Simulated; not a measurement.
# La2Fe2As2O2, r2SCAN +U: a self-consistent calculation at fixed positions

Program: an electronic-structure code (development build), plane waves with its own PAW datasets. The cell is strained, with displaced atoms. It was generated, and needn't be a real material.

## Input

Lengths are in Å, energies in eV and positions fractional. Keys for the starting density, mixing and convergence are left out.

```yaml
crystal:
  lattice:
    - [4.025916, -0.011287, -0.011052]
    - [-0.011287, 4.043731, 0.024119]
    - [-0.02394, 0.052245, 8.755725]
  atoms:
    - { symbol: La, position: [0.262095, 0.240982, 0.134949] }
    - { symbol: La, position: [0.753636, 0.763795, 0.854383] }
    - { symbol: Fe, position: [0.741125, 0.246617, 0.50127], spin: 4.0 }
    - { symbol: Fe, position: [0.247928, 0.75246, 0.503662], spin: -4.0 }
    - { symbol: As, position: [0.25943, 0.244218, 0.649061] }
    - { symbol: As, position: [0.742739, 0.737714, 0.34939] }
    - { symbol: O, position: [0.768524, 0.251478, 0.998429] }
    - { symbol: O, position: [0.260074, 0.751717, 0.996061] }
kpoints:
  mp_grid: { grid: [5, 5, 2], shift: [0.0, 0.5, 0.0] }
magnetization:
  spin_polarized: true
scf:
  occupations: { method: methfessel_paxton, width: 0.0129 }
hamiltonian:
  pseudopotentials: { kind: paw }
  xc: r2scan
  hubbard:
    projectors: all-electron-ortho-atomic
    sites: [{ species: Fe, l: d, u_eff: 6.1 }]
basis:
  ecutwfc: 500
```

## Result

- Free energy: -32373.0185 eV per cell, -4046.6273 eV per atom (its zero depends on the PAW datasets)
- Energy extrapolated to zero smearing: -32373.0185 eV per cell
- Valence electrons: 96
- k-points at the start of the run: 26
- Spin: collinear
- Total spin moment of the cell: about 0.0 μB

Electrons near each atom are the smooth valence density's integral over a sphere (radii in Å: La 1.40, Fe 1.40, As 1.40, O 0.95). The spheres may overlap, only waves up to 11 Å⁻¹ are summed, and the values aren't ionic charges. The spin moments are the program's own, from other spheres that don't overlap.

| Atom | Electrons | Spin moment, μB |
|---|---|---|
| La 1 | 8.29 | 0.00 |
| La 2 | 8.27 | 0.00 |
| Fe 3 | 15.60 | 3.33 |
| Fe 4 | 15.59 | -3.35 |
| As 5 | 14.58 | 0.00 |
| As 6 | 14.51 | 0.00 |
| O 7 | 5.76 | 0.00 |
| O 8 | 5.76 | 0.00 |

Long-wave Fourier components of the smooth valence density, as its integral over the cell times exp(-iG·r), in electrons:

| h k l | d, Å | Re | Im |
|---|---|---|---|
| 0 0 1 | 8.755 | -23.4 | 0.99 |
| 0 0 2 | 4.378 | 27.4 | -0.69 |
| 0 1 0 | 4.043 | 0.87 | -0.05 |
| 1 0 0 | 4.026 | -1.86 | -0.03 |
| 0 1 1 | 3.688 | 10.3 | 1.02 |
| 1 0 -1 | 3.665 | -9.19 | -0.48 |
| 0 1 -1 | 3.654 | -9.69 | -1.38 |
| 1 0 1 | 3.650 | 11.8 | 0.09 |
| 0 1 2 | 2.988 | -26.5 | -1.71 |
| 1 0 -2 | 2.971 | 27.3 | -1.25 |
| 1 0 2 | 2.955 | -26.9 | -0.20 |
| 0 1 -2 | 2.953 | 27.0 | 0.28 |
| 0 0 3 | 2.918 | -1.07 | 1.09 |
| 1 -1 0 | 2.861 | -4.05 | -1.50 |

This state isn't known to be the ground state.
